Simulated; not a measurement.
# RhSnHf, BLYP: a self-consistent calculation at fixed positions

Program: an electronic-structure code (development build), plane waves with its own PAW datasets. The cell is a slab in vacuum. It was generated, and needn't be a real material.

## Input

Lengths are in Å, energies in eV and positions fractional. Keys for the starting density, mixing and convergence are left out.

```yaml
crystal:
  lattice:
    - [4.550114, 0.0, 0.0]
    - [2.231062, -3.838714, 0.0]
    - [0.0, 0.0, 16.333088]
  atoms:
    - { symbol: Rh, position: [0.781461, 0.720368, 0.16305] }
    - { symbol: Sn, position: [0.102723, 0.036073, 0.064491] }
    - { symbol: Hf, position: [0.468685, 0.372787, 0.12274] }
kpoints:
  mp_grid: { grid: [5, 5, 1], shift: [0.5, 0.5, 0.0] }
magnetization:
  spin_polarized: false
scf:
  occupations: { method: fermi_dirac }
  lower_state_search: "off"
hamiltonian:
  pseudopotentials: { kind: paw }
  xc: blyp
basis:
  ecutwfc: 420
```

## Result

- Free energy: -28201.0967 eV per cell, -9400.3656 eV per atom (its zero depends on the PAW datasets)
- Energy extrapolated to zero smearing: -28201.0381 eV per cell
- Valence electrons: 57
- k-points at the start of the run: 13
- Spin: not polarised

Electrons near each atom are the smooth valence density's integral over a sphere (radii in Å: Rh 1.40, Sn 1.40, Hf 1.40). The spheres may overlap, only waves up to 11 Å⁻¹ are summed, and the values aren't ionic charges.

| Atom | Electrons |
|---|---|
| Rh 1 | 16.21 |
| Sn 2 | 12.44 |
| Hf 3 | 24.11 |

Long-wave Fourier components of the smooth valence density, as its integral over the cell times exp(-iG·r), in electrons:

| h k l | d, Å | Re | Im |
|---|---|---|---|
| 0 0 1 | 16.333 | 39.6 | -37.5 |
| 0 0 2 | 8.166 | 2.22 | -47.7 |
| 0 0 3 | 5.444 | -25.8 | -28.5 |
| 0 0 4 | 4.083 | -28.7 | -0.63 |
| 1 0 0 | 3.934 | -9.14 | 2.76 |
| 1 1 0 | 3.895 | 4.42 | 9.26 |
| 0 1 0 | 3.839 | -6.56 | -3.88 |
| 1 0 1 | 3.825 | 0.15 | 6.65 |
| 1 0 -1 | 3.825 | -11.0 | -9.93 |
| 1 1 1 | 3.788 | 15.5 | 5.87 |
| 1 1 -1 | 3.788 | -1.83 | 4.27 |
| 0 1 1 | 3.737 | -2.50 | 2.13 |
| 0 1 -1 | 3.737 | -2.23 | -13.3 |
| 1 0 2 | 3.544 | 6.30 | 1.89 |

This state isn't known to be the ground state.
